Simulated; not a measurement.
# O6Sr2SbBi, PBE: a self-consistent calculation at fixed positions

Program: an electronic-structure code (development build), plane waves with its own PAW datasets. The cell is a known structure type with other elements put in, then strained and with its atoms displaced. It was generated, and needn't be a real material.

## Input

Lengths are in Å, energies in eV and positions fractional. Keys for the starting density, mixing and convergence are left out.

```yaml
crystal:
  lattice:
    - [5.839378, -0.009881, 0.020879]
    - [2.895393, 5.091352, 0.012327]
    - [2.918204, 1.689569, 4.807147]
  atoms:
    - { symbol: O, position: [0.295692, 0.286472, 0.713746] }
    - { symbol: O, position: [0.719914, 0.225302, 0.300376] }
    - { symbol: O, position: [0.317137, 0.750699, 0.202194] }
    - { symbol: O, position: [0.77843, 0.671961, 0.257085] }
    - { symbol: O, position: [0.287546, 0.780041, 0.685247] }
    - { symbol: O, position: [0.659175, 0.307845, 0.773708] }
    - { symbol: Sr, position: [0.298403, 0.268468, 0.239085] }
    - { symbol: Sr, position: [0.730476, 0.751603, 0.718917] }
    - { symbol: Sb, position: [0.520686, 0.480813, 0.476806] }
    - { symbol: Bi, position: [0.989273, 0.936137, 0.058519] }
kpoints:
  mp_grid: { grid: [4, 4, 4], shift: [0.5, 0.5, 0.0] }
magnetization:
  spin_polarized: false
scf:
  occupations: { method: fermi_dirac }
  lower_state_search: "off"
hamiltonian:
  pseudopotentials: { kind: paw }
  xc: pbe
basis:
  ecutwfc: 420
```

## Result

- Free energy: -29374.8950 eV per cell, -2937.4895 eV per atom (its zero depends on the PAW datasets)
- Energy extrapolated to zero smearing: -29374.8950 eV per cell
- Valence electrons: 86
- k-points at the start of the run: 32
- Spin: not polarised

Electrons near each atom are the smooth valence density's integral over a sphere (radii in Å: O 0.95, Sr 1.40, Sb 1.40, Bi 1.40). The spheres may overlap, only waves up to 11 Å⁻¹ are summed, and the values aren't ionic charges.

| Atom | Electrons |
|---|---|
| O 1 | 5.85 |
| O 2 | 5.87 |
| O 3 | 5.78 |
| O 4 | 5.89 |
| O 5 | 5.66 |
| O 6 | 5.77 |
| Sr 7 | 8.06 |
| Sr 8 | 8.02 |
| Sb 9 | 15.03 |
| Bi 10 | 13.11 |

Long-wave Fourier components of the smooth valence density, as its integral over the cell times exp(-iG·r), in electrons:

| h k l | d, Å | Re | Im |
|---|---|---|---|
| 0 1 0 | 4.805 | -5.80 | 2.64 |
| 0 0 1 | 4.796 | -4.83 | -5.63 |
| 1 0 0 | 4.784 | -11.4 | 2.20 |
| 1 1 1 | 4.773 | 0.43 | -0.42 |
| 1 0 1 | 4.159 | 19.3 | -6.10 |
| 0 1 1 | 4.158 | 17.5 | 3.19 |
| 1 1 0 | 4.127 | 18.1 | 5.85 |
| 1 -1 0 | 2.945 | 16.8 | -9.66 |
| 0 1 -1 | 2.939 | 14.1 | 4.88 |
| 1 1 2 | 2.936 | 15.4 | 1.25 |
| 1 0 -1 | 2.929 | 14.8 | 2.29 |
| 1 2 1 | 2.928 | 16.1 | 2.43 |
| 2 1 1 | 2.920 | 16.7 | 2.10 |
| 1 -1 1 | 2.513 | -1.72 | -1.29 |

This state isn't known to be the ground state.
